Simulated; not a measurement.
# Ga4Li4S8, PBE: a self-consistent calculation at fixed positions

Program: an electronic-structure code (development build), plane waves with its own PAW datasets. The cell is a crystal's, with a point defect. It was generated, and needn't be a real material.

## Input

Lengths are in Å, energies in eV and positions fractional. Keys for the starting density, mixing and convergence are left out.

```yaml
crystal:
  lattice:
    - [6.496306, 0.097671, 0.092243]
    - [0.117909, 7.727411, -0.053005]
    - [0.088053, -0.041913, 6.263866]
  atoms:
    - { symbol: Ga, position: [0.056493, 0.896074, 0.619547] }
    - { symbol: Ga, position: [0.921524, 0.153674, 0.125779] }
    - { symbol: Ga, position: [0.431684, 0.364964, 0.121372] }
    - { symbol: Ga, position: [0.569974, 0.619167, 0.664894] }
    - { symbol: Li, position: [0.407951, 0.888394, 0.134709] }
    - { symbol: Li, position: [0.6075, 0.131538, 0.603736] }
    - { symbol: S, position: [0.073337, 0.389957, 0.609657] }
    - { symbol: Li, position: [0.918728, 0.633988, 0.077753] }
    - { symbol: Li, position: [0.077412, 0.904962, 0.986774] }
    - { symbol: S, position: [0.903769, 0.114291, 0.506924] }
    - { symbol: S, position: [0.434047, 0.389096, 0.439142] }
    - { symbol: S, position: [0.524935, 0.61492, 0.946763] }
    - { symbol: S, position: [0.90964, 0.642232, 0.509201] }
    - { symbol: S, position: [0.099525, 0.342783, 0.008829] }
    - { symbol: S, position: [0.614295, 0.153165, 0.007992] }
    - { symbol: S, position: [0.409026, 0.880502, 0.502097] }
kpoints:
  mp_grid: { grid: [3, 3, 3], shift: [0.0, 0.5, 0.0] }
magnetization:
  spin_polarized: false
scf:
  occupations: { method: fermi_dirac }
  lower_state_search: "off"
hamiltonian:
  pseudopotentials: { kind: paw }
  xc: pbe
basis:
  ecutwfc: 420
```

## Result

- Free energy: -23168.4705 eV per cell, -1448.0294 eV per atom (its zero depends on the PAW datasets)
- Energy extrapolated to zero smearing: -23168.3878 eV per cell
- Valence electrons: 112
- k-points at the start of the run: 14
- Spin: not polarised

Electrons near each atom are the smooth valence density's integral over a sphere (radii in Å: Ga 1.40, Li 1.40, S 1.32). The spheres may overlap, only waves up to 11 Å⁻¹ are summed, and the values aren't ionic charges.

| Atom | Electrons |
|---|---|
| Ga 1 | 12.45 |
| Ga 2 | 12.64 |
| Ga 3 | 12.86 |
| Ga 4 | 12.78 |
| Li 5 | 2.73 |
| Li 6 | 3.25 |
| S 7 | 5.16 |
| Li 8 | 2.48 |
| Li 9 | 2.89 |
| S 10 | 5.56 |
| S 11 | 5.59 |
| S 12 | 5.96 |
| S 13 | 5.34 |
| S 14 | 5.59 |
| S 15 | 5.62 |
| S 16 | 5.34 |

Long-wave Fourier components of the smooth valence density, as the integral over the cell of the density times exp(-iG·r), in electrons:

| h k l | d, Å | Re | Im |
|---|---|---|---|
| 0 1 0 | 7.724 | -3.38 | -8.10 |
| 1 0 0 | 6.492 | -0.22 | 1.63 |
| 0 0 1 | 6.261 | -2.32 | 3.33 |
| 1 1 0 | 5.046 | 23.2 | -1.28 |
| 0 1 -1 | 4.898 | 17.3 | -17.6 |
| 1 -1 0 | 4.897 | 21.9 | 5.46 |
| 0 1 1 | 4.831 | -24.9 | -20.9 |
| 1 0 1 | 4.573 | -7.15 | 1.33 |
| 1 0 -1 | 4.444 | -3.31 | -0.56 |
| 1 1 1 | 3.954 | 10.5 | 5.38 |
| 1 -1 1 | 3.916 | 4.50 | 12.4 |
| 1 1 -1 | 3.905 | -9.17 | 3.20 |
| 0 2 0 | 3.862 | -1.50 | 0.05 |
| 1 -1 -1 | 3.801 | -4.18 | 3.94 |

This state isn't known to be the ground state.
